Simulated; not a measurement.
# AgSe2V, PBE: a self-consistent calculation at fixed positions

Program: an electronic-structure code (development build), plane waves with its own PAW datasets. The cell is a known structure type with other elements put in, then strained and with its atoms displaced. It was generated, and needn't be a real material.

## Input

Lengths are in Å, energies in eV and positions fractional. Keys for the starting density, mixing and convergence are left out.

```yaml
crystal:
  lattice:
    - [1.815618, 3.151394, 0.04922]
    - [-1.78636, 3.134502, -0.033837]
    - [0.153169, -2.077877, 7.236103]
  atoms:
    - { symbol: Ag, position: [0.059659, 0.941114, 0.97972] }
    - { symbol: Se, position: [0.145735, 0.091266, 0.439877] }
    - { symbol: Se, position: [0.212065, 0.301436, 0.771123] }
    - { symbol: V, position: [0.870793, 0.778651, 0.53782] }
kpoints:
  mp_grid: { grid: [6, 6, 3], shift: [0.0, 0.0, 0.0] }
magnetization:
  spin_polarized: false
scf:
  occupations: { method: cold, width: 0.2203 }
  lower_state_search: "off"
hamiltonian:
  pseudopotentials: { kind: paw }
  xc: pbe
basis:
  ecutwfc: 420
```

## Result

- Free energy: -21438.9755 eV per cell, -5359.7439 eV per atom (its zero depends on the PAW datasets)
- Energy extrapolated to zero smearing: -21438.9728 eV per cell
- Valence electrons: 64
- k-points at the start of the run: 56
- Spin: not polarised

Electrons near each atom are the smooth valence density's integral over a sphere (radii in Å: Ag 1.40, Se 1.40, V 1.40). The spheres may overlap, only waves up to 11 Å⁻¹ are summed, and the values aren't ionic charges.

| Atom | Electrons |
|---|---|
| Ag 1 | 18.12 |
| Se 2 | 15.77 |
| Se 3 | 15.41 |
| V 4 | 12.95 |

Long-wave Fourier components of the smooth valence density, as its integral over the cell times exp(-iG·r), in electrons:

| h k l | d, Å | Re | Im |
|---|---|---|---|
| 0 0 1 | 7.236 | -5.93 | 14.2 |
| 0 0 2 | 3.618 | 19.2 | 10.8 |
| 1 0 0 | 3.122 | 27.4 | -18.2 |
| 1 1 -1 | 3.108 | 22.1 | 14.5 |
| 0 1 0 | 3.064 | 19.2 | -3.36 |
| 1 1 0 | 3.022 | -2.29 | -3.19 |
| 0 1 -1 | 3.020 | -4.27 | 5.60 |
| 1 0 -1 | 2.979 | -6.24 | -6.82 |
| 1 0 1 | 2.766 | 6.21 | -0.80 |
| 1 1 -2 | 2.714 | 7.97 | -5.69 |
| 0 1 1 | 2.657 | 6.14 | -3.86 |
| 0 1 -2 | 2.574 | 11.8 | 8.59 |
| 1 1 1 | 2.551 | 7.47 | -6.14 |
| 1 0 -2 | 2.493 | 5.28 | -0.65 |

This state isn't known to be the ground state.
